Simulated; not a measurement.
# Se4In4, HSE06: a self-consistent calculation at fixed positions

Program: an electronic-structure code (development build), plane waves with its own PAW datasets. The cell is strained, with displaced atoms. It was generated, and needn't be a real material.

## Input

Lengths are in Å, energies in eV and positions fractional. Keys for the starting density, mixing and convergence are left out.

```yaml
crystal:
  lattice:
    - [10.731529, -0.195451, 0.229923]
    - [-0.072895, 4.142974, 0.001425]
    - [0.315374, -0.002398, 4.696942]
  atoms:
    - { symbol: Se, position: [0.15895, 0.508277, 0.508667] }
    - { symbol: Se, position: [0.841244, 0.494952, 0.511095] }
    - { symbol: Se, position: [0.339709, 0.982675, 0.016085] }
    - { symbol: Se, position: [0.660156, 0.997636, 0.982853] }
    - { symbol: In, position: [0.387286, 0.507228, 0.613745] }
    - { symbol: In, position: [0.615639, 0.509842, 0.372892] }
    - { symbol: In, position: [0.113258, 0.020981, 0.896287] }
    - { symbol: In, position: [0.882097, 0.013771, 0.104997] }
kpoints:
  mp_grid: { grid: [1, 3, 3], shift: [0, 0, 0] }
magnetization:
  spin_polarized: false
scf:
  occupations: { method: fermi_dirac, width: 0.0735 }
hamiltonian:
  pseudopotentials: { kind: paw }
  xc: hse06
basis:
  ecutwfc: 420
```

## Result

The hybrid ran on the mesh above. Its free energy and density were then corrected to a 2×4×4 mesh, by adding the change that a PBE run showed between the two meshes.

- Free energy: -44292.8631 eV per cell, -5536.6079 eV per atom (its zero depends on the PAW datasets)
- Valence electrons: 116
- k-points at the start of the run: 5
- Spin: not polarised

Electrons near each atom are the smooth valence density's integral over a sphere (radii in Å: Se 1.40, In 1.40). The spheres may overlap, only waves up to 11 Å⁻¹ are summed, and the values aren't ionic charges.

| Atom | Electrons |
|---|---|
| Se 1 | 15.04 |
| Se 2 | 15.01 |
| Se 3 | 15.02 |
| Se 4 | 15.05 |
| In 5 | 11.45 |
| In 6 | 11.46 |
| In 7 | 11.47 |
| In 8 | 11.48 |

Long-wave Fourier components of the smooth valence density, as its integral over the cell times exp(-iG·r), in electrons:

| h k l | d, Å | Re | Im |
|---|---|---|---|
| 1 0 0 | 10.687 | 0.09 | 0.41 |
| 2 0 0 | 5.343 | -18.2 | 0.04 |
| 0 0 1 | 4.689 | 1.22 | 1.08 |
| 1 0 1 | 4.441 | 8.14 | 1.67 |
| 1 0 -1 | 4.161 | -19.9 | -0.86 |
| 0 1 0 | 4.141 | -0.15 | 0.80 |
| 1 -1 0 | 3.909 | -1.25 | 3.08 |
| 1 1 0 | 3.816 | 1.69 | -2.71 |
| 2 0 1 | 3.690 | 0.41 | -0.69 |
| 3 0 0 | 3.562 | -0.28 | -0.61 |
| 2 0 -1 | 3.380 | -1.24 | -0.20 |
| 2 -1 0 | 3.331 | -0.31 | 0.89 |
| 2 1 0 | 3.218 | -0.93 | -0.76 |
| 0 1 1 | 3.107 | 68.4 | -1.70 |

This state isn't known to be the ground state.
